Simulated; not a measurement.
# Cl8Sn4, a composed functional: a self-consistent calculation at fixed positions

Program: an electronic-structure code (development build), plane waves with its own PAW datasets. The cell is strained, with displaced atoms. It was generated, and needn't be a real material.

## Input

Lengths are in Å, energies in eV and positions fractional. Keys for the starting density, mixing and convergence are left out.

```yaml
crystal:
  lattice:
    - [7.63566, 0.06195, 0.164782]
    - [0.07319, 8.88998, -0.145081]
    - [0.093672, -0.069806, 4.333355]
  atoms:
    - { symbol: Cl, position: [0.049553, 0.840115, 0.258164] }
    - { symbol: Cl, position: [0.944308, 0.168237, 0.73494] }
    - { symbol: Cl, position: [0.544196, 0.659627, 0.28634] }
    - { symbol: Cl, position: [0.446211, 0.361562, 0.692719] }
    - { symbol: Cl, position: [0.651957, 0.075668, 0.216976] }
    - { symbol: Cl, position: [0.382475, 0.93329, 0.724317] }
    - { symbol: Cl, position: [0.112451, 0.473885, 0.255688] }
    - { symbol: Cl, position: [0.844551, 0.580334, 0.779721] }
    - { symbol: Sn, position: [0.2147, 0.054228, 0.229899] }
    - { symbol: Sn, position: [0.785615, 0.923195, 0.806608] }
    - { symbol: Sn, position: [0.727912, 0.435289, 0.160636] }
    - { symbol: Sn, position: [0.272862, 0.548594, 0.699514] }
kpoints:
  mp_grid: { grid: [3, 2, 4], shift: [0.0, 0.0, 0.0] }
magnetization:
  spin_polarized: false
scf:
  occupations: { method: fermi_dirac }
  lower_state_search: "off"
hamiltonian:
  pseudopotentials: { kind: paw }
  xc: { exchange: pbe, correlation: lda }
basis:
  ecutwfc: 420
```

## Result

- Free energy: -33114.3985 eV per cell, -2759.5332 eV per atom (its zero depends on the PAW datasets)
- Energy extrapolated to zero smearing: -33114.3985 eV per cell
- Valence electrons: 112
- k-points at the start of the run: 14
- Spin: not polarised

Electrons near each atom are the smooth valence density's integral over a sphere (radii in Å: Cl 1.28, Sn 1.40). The spheres may overlap, only waves up to 11 Å⁻¹ are summed, and the values aren't ionic charges.

| Atom | Electrons |
|---|---|
| Cl 1 | 6.34 |
| Cl 2 | 6.27 |
| Cl 3 | 6.31 |
| Cl 4 | 6.47 |
| Cl 5 | 6.32 |
| Cl 6 | 6.26 |
| Cl 7 | 6.35 |
| Cl 8 | 6.38 |
| Sn 9 | 12.12 |
| Sn 10 | 12.10 |
| Sn 11 | 12.21 |
| Sn 12 | 12.48 |

Long-wave Fourier components of the smooth valence density, as the integral over the cell of the density times exp(-iG·r), in electrons:

| h k l | d, Å | Re | Im |
|---|---|---|---|
| 0 1 0 | 8.886 | -1.95 | 2.56 |
| 1 0 0 | 7.630 | 1.90 | 1.88 |
| 1 1 0 | 5.839 | 6.06 | 0.78 |
| 1 -1 0 | 5.739 | 5.44 | -0.06 |
| 0 2 0 | 4.443 | 35.7 | 0.96 |
| 0 0 1 | 4.329 | 4.46 | 0.29 |
| 0 1 -1 | 3.943 | 8.70 | 0.58 |
| 1 2 0 | 3.869 | -11.2 | -5.53 |
| 0 1 1 | 3.842 | -2.43 | -3.63 |
| 1 0 1 | 3.837 | 1.77 | 10.6 |
| 2 0 0 | 3.815 | -23.3 | 0.80 |
| 1 -2 0 | 3.811 | 11.4 | -3.19 |
| 1 0 -1 | 3.696 | 4.04 | 13.8 |
| 1 -1 1 | 3.549 | -23.6 | -3.06 |

This state isn't known to be the ground state.
